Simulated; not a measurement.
# Mn2Se2, PBE with spin-orbit coupling: a self-consistent calculation at fixed positions

Program: an electronic-structure code (development build), plane waves with its own PAW datasets. The cell is a known structure type with other elements put in, at an estimated volume. It was generated, and needn't be a real material.

## Input

Lengths are in Å, energies in eV and positions fractional. Keys for the starting density, mixing and convergence are left out.

```yaml
crystal:
  lattice:
    - [0.0, 5.563662, 5.563662]
    - [2.781831, 0.0, 2.781831]
    - [2.781831, 2.781831, 0.0]
  atoms:
    - { symbol: Mn, position: [0.0, 0.0, 0.0], spin: 3.6, spin_axis: [-0.712, -0.42489, -0.55904] }
    - { symbol: Se, position: [0.25, 0.5, 0.5] }
    - { symbol: Mn, position: [0.5, 0.0, 0.0], spin: 3.6, spin_axis: [-0.71744, 0.5638, -0.40916] }
    - { symbol: Se, position: [0.75, 0.5, 0.5] }
kpoints:
  mp_grid: { grid: [3, 6, 6], shift: [0.5, 0.0, 0.0] }
magnetization:
  noncollinear: true
  spin_orbit: true
scf:
  occupations: { method: fermi_dirac }
hamiltonian:
  pseudopotentials: { kind: paw_fr }
  xc: pbe
basis:
  ecutwfc: 420
```

## Result

The moments were held by a constraint that the input above leaves out: spin_locking {"lock_directions": true}.

- Free energy: -18737.7153 eV per cell, -4684.4288 eV per atom (its zero depends on the PAW datasets)
- Energy extrapolated to zero smearing: -18737.6992 eV per cell
- Valence electrons: 62
- k-points at the start of the run: 56
- Spin: spinor wavefunctions
- Total spin moment of the cell: about (-6.9, 0.7, -4.7) μB

Electrons near each atom are the smooth valence density's integral over a sphere (radii in Å: Mn 1.40, Se 1.40). The spheres may overlap, only waves up to 11 Å⁻¹ are summed, and the values aren't ionic charges. The spin moments are the program's own, under a smooth weight round each atom that overlaps its neighbours', so an atom can show some of a neighbour's spin and they needn't add up to the total.

| Atom | Electrons | Spin moment (x, y, z), μB |
|---|---|---|
| Mn 1 | 13.77 | -2.89, -1.72, -2.27 |
| Se 2 | 15.03 | -0.10, 0.01, -0.07 |
| Mn 3 | 13.77 | -2.92, 2.29, -1.66 |
| Se 4 | 15.03 | -0.10, 0.01, -0.07 |

Long-wave Fourier components of the smooth valence density, as its integral over the cell times exp(-iG·r), in electrons:

| h k l | d, Å | Re | Im |
|---|---|---|---|
| 0 0 1 | 3.212 | -1.38 | 0.00 |
| 0 1 0 | 3.212 | -1.38 | 0.00 |
| 2 0 0 | 3.212 | -1.37 | 0.00 |
| 2 1 1 | 3.212 | -1.38 | 0.00 |
| 0 1 1 | 2.782 | 40.3 | 0.00 |
| 2 0 1 | 2.782 | 40.3 | 0.00 |
| 2 1 0 | 2.782 | 40.3 | 0.00 |
| 0 1 -1 | 1.967 | 30.2 | 0.00 |
| 2 0 -1 | 1.967 | 30.2 | 0.00 |
| 2 1 2 | 1.967 | 30.2 | 0.00 |
| 2 2 1 | 1.967 | 30.2 | 0.00 |
| 2 -1 0 | 1.967 | 30.2 | 0.00 |
| 4 1 1 | 1.967 | 30.2 | 0.00 |
| 0 1 2 | 1.677 | -0.32 | 0.00 |
